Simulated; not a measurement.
# Eu2F4, PBE +U: a self-consistent calculation at fixed positions

Program: an electronic-structure code (development build), plane waves with its own PAW datasets. The cell is a known structure type with other elements put in, at an estimated volume. It was generated, and needn't be a real material.

## Input

Lengths are in Å, energies in eV and positions fractional. Keys for the starting density, mixing and convergence are left out.

```yaml
crystal:
  lattice:
    - [2.98597778, 2.98597778, 0.0]
    - [-2.98597778, 2.98597778, 0.0]
    - [0.0, 0.0, 5.97195556]
  atoms:
    - { symbol: Eu, position: [0.0, 0.0, 0.0], spin: 7.0 }
    - { symbol: Eu, position: [0.5, 0.5, 0.5], spin: -7.0 }
    - { symbol: F, position: [0.5, 0.0, 0.25] }
    - { symbol: F, position: [0.0, 0.5, 0.75] }
    - { symbol: F, position: [0.5, 0.0, 0.75] }
    - { symbol: F, position: [0.0, 0.5, 0.25] }
kpoints:
  mp_grid: { grid: [4, 4, 3], shift: [0.5, 0.5, 0.0] }
magnetization:
  spin_polarized: true
scf:
  occupations: { method: gaussian, width: 0.0273 }
hamiltonian:
  pseudopotentials: { kind: paw }
  xc: pbe
  hubbard:
    projectors: all-electron-ortho-atomic
    sites: [{ species: Eu, l: f, u_eff: 2.42 }]
basis:
  ecutwfc: 420
```

## Result

- Free energy: -20777.7462 eV per cell, -3462.9577 eV per atom (its zero depends on the PAW datasets)
- Energy extrapolated to zero smearing: -20777.7462 eV per cell
- Valence electrons: 62
- k-points at the start of the run: 6
- Spin: collinear
- Total spin moment of the cell: about 0.0 μB

Electrons near each atom are the smooth valence density's integral over a sphere (radii in Å: Eu 1.40, F 0.96). The spheres may overlap, only waves up to 11 Å⁻¹ are summed, and the values aren't ionic charges. The spin moments are the program's own, from other spheres that don't overlap.

| Atom | Electrons | Spin moment, μB |
|---|---|---|
| Eu 1 | 14.82 | 6.80 |
| Eu 2 | 14.82 | -6.80 |
| F 3 | 6.70 | 0.00 |
| F 4 | 6.70 | 0.00 |
| F 5 | 6.70 | 0.00 |
| F 6 | 6.70 | 0.00 |

Long-wave Fourier components of the smooth valence density, as its integral over the cell times exp(-iG·r), in electrons:

| h k l | d, Å | Re | Im |
|---|---|---|---|
| 0 1 1 | 3.448 | 22.0 | 0.00 |
| 0 1 -1 | 3.448 | 22.0 | 0.00 |
| 1 0 1 | 3.448 | 22.0 | 0.00 |
| 1 0 -1 | 3.448 | 22.0 | 0.00 |
| 0 0 2 | 2.986 | -2.51 | 0.00 |
| 1 1 0 | 2.986 | -2.51 | 0.00 |
| 1 -1 0 | 2.986 | -2.51 | 0.00 |
| 0 2 0 | 2.111 | 30.2 | 0.00 |
| 1 1 2 | 2.111 | 30.2 | 0.00 |
| 1 1 -2 | 2.111 | 30.2 | 0.00 |
| 1 -1 2 | 2.111 | 30.2 | 0.00 |
| 1 -1 -2 | 2.111 | 30.2 | 0.00 |
| 2 0 0 | 2.111 | 30.2 | 0.00 |
| 0 1 3 | 1.801 | 10.1 | 0.00 |

This state isn't known to be the ground state.
